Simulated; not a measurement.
# Te2La4O4, a composed functional: a self-consistent calculation at fixed positions

Program: an electronic-structure code (development build), plane waves with its own PAW datasets. The cell is a crystal's, with a point defect. It was generated, and needn't be a real material. It carries a charge of -1 e.

## Input

Lengths are in Å, energies in eV and positions fractional. Keys for the starting density, mixing and convergence are left out.

```yaml
crystal:
  lattice:
    - [-2.121071, 2.148334, 6.883717]
    - [4.099556, 0.110569, -0.079702]
    - [0.221139, 8.370784, 0.139691]
  atoms:
    - { symbol: Te, position: [0.009028, 0.009218, 0.0002] }
    - { symbol: La, position: [0.006874, 0.988982, 0.488216] }
    - { symbol: O, position: [0.486477, 0.69804, 0.87641] }
    - { symbol: O, position: [0.516673, 0.742064, 0.39657] }
    - { symbol: O, position: [0.491216, 0.265183, 0.623195] }
    - { symbol: O, position: [0.502896, 0.266018, 0.105361] }
    - { symbol: La, position: [0.65283, 0.32837, 0.337281] }
    - { symbol: La, position: [0.682981, 0.363308, 0.829745] }
    - { symbol: Te, position: [0.340206, 0.659839, 0.151504] }
    - { symbol: La, position: [0.305331, 0.70213, 0.670723] }
kpoints:
  mp_grid: { grid: [3, 5, 3], shift: [0.5, 0.0, 0.5] }
magnetization:
  spin_polarized: false
scf:
  occupations: { method: cold, width: 0.028 }
  lower_state_search: "off"
hamiltonian:
  pseudopotentials: { kind: paw }
  xc: { exchange: r2scan, correlation: pbesol }
total_charge: -1
basis:
  ecutwfc: 500
```

## Result

- Free energy: -41385.3368 eV per cell, -4138.5337 eV per atom (its zero depends on the PAW datasets)
- Energy extrapolated to zero smearing: -41385.3373 eV per cell
- Valence electrons: 101
- k-points at the start of the run: 23
- Spin: not polarised

Electrons near each atom are the smooth valence density's integral over a sphere (radii in Å: Te 1.40, La 1.40, O 0.95). The spheres may overlap, only waves up to 11 Å⁻¹ are summed, and the values aren't ionic charges.

| Atom | Electrons |
|---|---|
| Te 1 | 14.17 |
| La 2 | 8.32 |
| O 3 | 5.73 |
| O 4 | 5.78 |
| O 5 | 5.76 |
| O 6 | 5.70 |
| La 7 | 8.39 |
| La 8 | 8.33 |
| Te 9 | 14.00 |
| La 10 | 8.32 |

Long-wave Fourier components of the smooth valence density, as the integral over the cell of the density times exp(-iG·r), in electrons:

| h k l | d, Å | Re | Im |
|---|---|---|---|
| 0 0 1 | 7.913 | 9.06 | -3.20 |
| 1 0 0 | 6.802 | -19.0 | -6.35 |
| 1 0 1 | 6.255 | 1.12 | -0.89 |
| 1 0 -1 | 4.490 | 6.53 | -6.57 |
| 1 0 2 | 4.034 | -2.18 | 3.65 |
| 1 -1 0 | 3.963 | 5.72 | 2.64 |
| 0 0 2 | 3.957 | 7.58 | -4.71 |
| 0 1 0 | 3.877 | -0.31 | 5.10 |
| 0 1 1 | 3.712 | 4.61 | 2.47 |
| 1 -1 1 | 3.591 | 10.8 | 4.33 |
| 2 0 1 | 3.572 | 6.28 | 4.14 |
| 1 -1 -1 | 3.497 | 0.08 | 3.51 |
| 2 0 0 | 3.401 | 21.7 | 2.61 |
| 0 1 -1 | 3.290 | -0.79 | 0.37 |

This state isn't known to be the ground state.
